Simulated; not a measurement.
# O3FGa2Au2, PBE: a self-consistent calculation at fixed positions

Program: an electronic-structure code (development build), plane waves with its own PAW datasets. The cell is a crystal's, with a point defect. It was generated, and needn't be a real material.

## Input

Lengths are in Å, energies in eV and positions fractional. Keys for the starting density, mixing and convergence are left out.

```yaml
crystal:
  lattice:
    - [3.09267, -0.022635, 0.011366]
    - [-1.565937, 2.792807, -0.00983]
    - [0.046633, -0.019648, 12.537776]
  atoms:
    - { symbol: O, position: [0.380318, 0.665869, 0.085996] }
    - { symbol: F, position: [0.638773, 0.300451, 0.564804] }
    - { symbol: O, position: [0.457912, 0.640369, 0.43236] }
    - { symbol: O, position: [0.672952, 0.346191, 0.926477] }
    - { symbol: Ga, position: [0.989188, 0.0423, 0.999925] }
    - { symbol: Ga, position: [0.943448, 0.952421, 0.50786] }
    - { symbol: Au, position: [0.325249, 0.618667, 0.252456] }
    - { symbol: Au, position: [0.690708, 0.319584, 0.736552] }
kpoints:
  mp_grid: { grid: [7, 6, 2], shift: [0.5, 0.5, 0.0] }
magnetization:
  spin_polarized: false
scf:
  occupations: { method: fermi_dirac }
  lower_state_search: "off"
hamiltonian:
  pseudopotentials: { kind: paw }
  xc: pbe
basis:
  ecutwfc: 420
```

## Result

- Free energy: -36371.0410 eV per cell, -4546.3801 eV per atom (its zero depends on the PAW datasets)
- Energy extrapolated to zero smearing: -36371.0215 eV per cell
- Valence electrons: 89
- k-points at the start of the run: 42
- Spin: not polarised

Electrons near each atom are the smooth valence density's integral over a sphere (radii in Å: O 0.95, F 0.96, Ga 1.40, Au 1.40). The spheres may overlap, only waves up to 11 Å⁻¹ are summed, and the values aren't ionic charges.

| Atom | Electrons |
|---|---|
| O 1 | 5.64 |
| F 2 | 6.84 |
| O 3 | 5.81 |
| O 4 | 5.64 |
| Ga 5 | 12.52 |
| Ga 6 | 13.42 |
| Au 7 | 17.73 |
| Au 8 | 17.68 |

Long-wave Fourier components of the smooth valence density, as its integral over the cell times exp(-iG·r), in electrons:

| h k l | d, Å | Re | Im |
|---|---|---|---|
| 0 0 1 | 12.537 | -3.12 | 0.43 |
| 0 0 2 | 6.269 | 3.94 | -4.41 |
| 0 0 3 | 4.179 | 1.63 | 2.58 |
| 0 0 4 | 3.134 | 37.3 | 1.30 |
| 0 1 0 | 2.781 | -4.89 | -3.68 |
| 1 -1 0 | 2.719 | 2.53 | 5.57 |
| 0 1 -1 | 2.717 | -22.7 | -6.72 |
| 0 1 1 | 2.713 | 23.8 | 1.64 |
| 1 0 0 | 2.687 | -4.46 | 7.65 |
| 1 -1 1 | 2.662 | 23.0 | -2.64 |
| 1 -1 -1 | 2.653 | -25.6 | 9.49 |
| 1 0 1 | 2.630 | -20.5 | -2.34 |
| 1 0 -1 | 2.624 | 26.9 | -7.07 |
| 0 1 -2 | 2.545 | 23.7 | 1.99 |

This state isn't known to be the ground state.
